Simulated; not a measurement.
# Ti2Ge2Ce2, PBE +U: a self-consistent calculation at fixed positions

Program: an electronic-structure code (development build), plane waves with its own PAW datasets. The cell is a known structure type with other elements put in, at an estimated volume. It was generated, and needn't be a real material.

## Input

Lengths are in Å, energies in eV and positions fractional. Keys for the starting density, mixing and convergence are left out.

```yaml
crystal:
  lattice:
    - [4.27166222, 0.0, 0.0]
    - [0.0, 4.27166222, 0.0]
    - [0.0, 0.0, 7.05869208]
  atoms:
    - { symbol: Ti, position: [0.0, 0.0, 0.0] }
    - { symbol: Ti, position: [0.5, 0.5, 0.0] }
    - { symbol: Ge, position: [0.0, 0.5, 0.83] }
    - { symbol: Ge, position: [0.5, 0.0, 0.17] }
    - { symbol: Ce, position: [0.0, 0.5, 0.33] }
    - { symbol: Ce, position: [0.5, 0.0, 0.67] }
kpoints:
  mp_grid: { grid: [4, 4, 3], shift: [0.5, 0.5, 0.0] }
magnetization:
  spin_polarized: true
scf:
  occupations: { method: fermi_dirac }
hamiltonian:
  pseudopotentials: { kind: paw }
  xc: pbe
  hubbard:
    projectors: all-electron-ortho-atomic
    sites:
      - { species: Ce, l: f, u_eff: 6.5 }
      - { species: Ti, l: d, u_eff: 4.57 }
basis:
  ecutwfc: 420
```

## Result

- Free energy: -26732.3221 eV per cell, -4455.3870 eV per atom (its zero depends on the PAW datasets)
- Energy extrapolated to zero smearing: -26732.2620 eV per cell
- Valence electrons: 76
- k-points at the start of the run: 24 (the crystal's symmetry wasn't imposed)
- Spin: collinear
- Total spin moment of the cell: about 6.5 μB

Electrons near each atom are the smooth valence density's integral over a sphere (radii in Å: Ti 1.40, Ge 1.40, Ce 1.40). The spheres may overlap, only waves up to 11 Å⁻¹ are summed, and the values aren't ionic charges. The spin moments are the program's own, from other spheres that don't overlap.

| Atom | Electrons | Spin moment, μB |
|---|---|---|
| Ti 1 | 11.32 | 1.30 |
| Ti 2 | 11.32 | 1.30 |
| Ge 3 | 13.54 | -0.06 |
| Ge 4 | 13.54 | -0.06 |
| Ce 5 | 9.36 | 1.19 |
| Ce 6 | 9.36 | 1.19 |

Long-wave Fourier components of the smooth valence density, as its integral over the cell times exp(-iG·r), in electrons:

| h k l | d, Å | Re | Im |
|---|---|---|---|
| 0 0 1 | 7.059 | 24.6 | 0.00 |
| 0 1 1 | 3.655 | 0.00 | -8.34 |
| 0 1 -1 | 3.655 | 0.00 | 8.34 |
| 1 0 1 | 3.655 | 0.00 | 8.23 |
| 1 0 -1 | 3.655 | 0.00 | -8.24 |
| 0 0 2 | 3.529 | -1.33 | 0.00 |
| 1 1 0 | 3.021 | -14.0 | 0.00 |
| 1 -1 0 | 3.021 | -14.0 | 0.00 |
| 1 1 1 | 2.777 | 8.58 | 0.00 |
| 1 1 -1 | 2.777 | 8.58 | 0.00 |
| 1 -1 1 | 2.777 | 8.58 | 0.00 |
| 1 -1 -1 | 2.777 | 8.58 | 0.00 |
| 0 1 2 | 2.721 | 0.00 | -22.0 |
| 0 1 -2 | 2.721 | 0.00 | 22.0 |

This state isn't known to be the ground state. An open f shell has many self-consistent states, and a run often ends in a higher one.
